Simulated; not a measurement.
# Cr4O8H4, PBEsol: a self-consistent calculation at fixed positions

Program: an electronic-structure code (development build), plane waves with its own PAW datasets. The cell is a slab in vacuum. It was generated, and needn't be a real material.

## Input

Lengths are in Å, energies in eV and positions fractional. Keys for the starting density, mixing and convergence are left out.

```yaml
crystal:
  lattice:
    - [2.886913, 0.0, 0.0]
    - [0.015899, 4.683034, 0.0]
    - [0.0, 0.0, 24.65441943]
  atoms:
    - { symbol: Cr, position: [0.026069, 0.045537, 0.4789468] }
    - { symbol: Cr, position: [0.052016, 0.081584, 0.65523423] }
    - { symbol: Cr, position: [0.51172, 0.517114, 0.39494811] }
    - { symbol: Cr, position: [0.541352, 0.559495, 0.57173784] }
    - { symbol: O, position: [0.003273, 0.332002, 0.34476577] }
    - { symbol: O, position: [0.02947, 0.373306, 0.52259268] }
    - { symbol: O, position: [0.515582, 0.821074, 0.35168975] }
    - { symbol: O, position: [0.541203, 0.870356, 0.52962493] }
    - { symbol: O, position: [0.018366, 0.652816, 0.4354263] }
    - { symbol: O, position: [0.055467, 0.690576, 0.61328658] }
    - { symbol: O, position: [0.529831, 0.146353, 0.43713429] }
    - { symbol: O, position: [0.55622, 0.191035, 0.61487571] }
    - { symbol: H, position: [0.023946, 0.551205, 0.47400029] }
    - { symbol: H, position: [0.057947, 0.592162, 0.65260873] }
    - { symbol: H, position: [0.502662, 0.028459, 0.40028132] }
    - { symbol: H, position: [0.539451, 0.078606, 0.57772641] }
kpoints:
  mp_grid: { grid: [6, 4, 1], shift: [0.5, 0.0, 0.0] }
magnetization:
  spin_polarized: false
scf:
  occupations: { method: fermi_dirac }
  lower_state_search: "off"
hamiltonian:
  pseudopotentials: { kind: paw }
  xc: pbesol
efield:
  axis: 3
  dipole_correction: true
basis:
  ecutwfc: 420
```

## Result

- Free energy: -17938.5916 eV per cell, -1121.1620 eV per atom (its zero depends on the PAW datasets)
- Energy extrapolated to zero smearing: -17938.3281 eV per cell
- Valence electrons: 108
- k-points at the start of the run: 12
- Spin: not polarised

Electrons near each atom are the smooth valence density's integral over a sphere (radii in Å: Cr 1.40, O 0.95, H 0.66). The spheres may overlap, only waves up to 11 Å⁻¹ are summed, and the values aren't ionic charges.

| Atom | Electrons |
|---|---|
| Cr 1 | 14.58 |
| Cr 2 | 13.96 |
| Cr 3 | 14.66 |
| Cr 4 | 14.74 |
| O 5 | 5.36 |
| O 6 | 5.70 |
| O 7 | 5.44 |
| O 8 | 5.72 |
| O 9 | 5.92 |
| O 10 | 5.87 |
| O 11 | 5.95 |
| O 12 | 5.95 |
| H 13 | 0.90 |
| H 14 | 0.82 |
| H 15 | 0.85 |
| H 16 | 0.88 |

Long-wave Fourier components of the smooth valence density, as its integral over the cell times exp(-iG·r), in electrons:

| h k l | d, Å | Re | Im |
|---|---|---|---|
| 0 0 1 | 24.654 | -86.9 | 3.09 |
| 0 0 2 | 12.327 | 38.2 | -2.94 |
| 0 0 3 | 8.218 | 6.41 | -0.32 |
| 0 0 4 | 6.164 | -23.8 | 3.67 |
| 0 0 5 | 4.931 | 14.6 | -4.46 |
| 0 1 0 | 4.683 | -1.21 | -3.00 |
| 0 1 1 | 4.601 | 4.91 | 10.2 |
| 0 1 -1 | 4.601 | -0.95 | -7.84 |
| 0 1 2 | 4.378 | -4.32 | -6.69 |
| 0 1 -2 | 4.378 | 0.16 | 10.9 |
| 0 0 6 | 4.109 | 2.66 | 2.58 |
| 0 1 3 | 4.069 | -4.86 | -4.41 |
| 0 1 -3 | 4.069 | -0.05 | -0.70 |
| 0 1 4 | 3.729 | 20.0 | 13.7 |

This state isn't known to be the ground state.
